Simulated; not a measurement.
# NdGe2Ru2, PBE: a self-consistent calculation at fixed positions

Program: an electronic-structure code (development build), plane waves with its own PAW datasets. The cell is a known structure type with other elements put in, then strained and with its atoms displaced. It was generated, and needn't be a real material.

## Input

Lengths are in Å, energies in eV and positions fractional. Keys for the starting density, mixing and convergence are left out.

```yaml
crystal:
  lattice:
    - [-0.047815, 4.261025, 0.010716]
    - [4.204855, -0.047815, 0.037095]
    - [2.035341, 2.094132, -4.881217]
  atoms:
    - { symbol: Nd, position: [0.02169, 0.04342, 0.981564] }
    - { symbol: Ge, position: [0.353915, 0.325066, 0.299963] }
    - { symbol: Ge, position: [0.657249, 0.665236, 0.731274] }
    - { symbol: Ru, position: [0.776546, 0.256357, 0.508539] }
    - { symbol: Ru, position: [0.250079, 0.70509, 0.481132] }
kpoints:
  mp_grid: { grid: [5, 5, 4], shift: [0.5, 0.0, 0.0] }
magnetization:
  spin_polarized: false
scf:
  occupations: { method: fermi_dirac }
  lower_state_search: "off"
hamiltonian:
  pseudopotentials: { kind: paw }
  xc: pbe
basis:
  ecutwfc: 420
```

## Result

- Free energy: -27678.5784 eV per cell, -5535.7157 eV per atom (its zero depends on the PAW datasets)
- Energy extrapolated to zero smearing: -27678.2832 eV per cell
- Valence electrons: 74
- k-points at the start of the run: 51
- Spin: not polarised

Electrons near each atom are the smooth valence density's integral over a sphere (radii in Å: Nd 1.40, Ge 1.40, Ru 1.40). The spheres may overlap, only waves up to 11 Å⁻¹ are summed, and the values aren't ionic charges.

| Atom | Electrons |
|---|---|
| Nd 1 | 11.54 |
| Ge 2 | 13.90 |
| Ge 3 | 13.54 |
| Ru 4 | 15.58 |
| Ru 5 | 15.59 |

Long-wave Fourier components of the smooth valence density, as the integral over the cell of the density times exp(-iG·r), in electrons:

| h k l | d, Å | Re | Im |
|---|---|---|---|
| 0 0 1 | 4.904 | -21.2 | 0.83 |
| 1 0 0 | 3.915 | -2.24 | -0.90 |
| 1 0 1 | 3.900 | -10.1 | 2.00 |
| 0 1 0 | 3.889 | -6.05 | -3.13 |
| 0 1 1 | 3.839 | -2.36 | 0.65 |
| 1 -1 0 | 3.027 | 6.71 | 3.67 |
| 1 1 1 | 2.959 | 6.63 | -5.09 |
| 0 1 -1 | 2.603 | 23.1 | 0.27 |
| 1 0 -1 | 2.600 | 21.5 | -0.30 |
| 1 0 2 | 2.587 | 24.4 | -3.09 |
| 1 -1 1 | 2.586 | 15.8 | -0.65 |
| 1 -1 -1 | 2.565 | 19.2 | -3.79 |
| 0 1 2 | 2.559 | 13.8 | -3.54 |
| 1 1 0 | 2.552 | 12.9 | -1.38 |

This state isn't known to be the ground state. Spin polarisation was switched off, and a magnetic state may lie much lower.
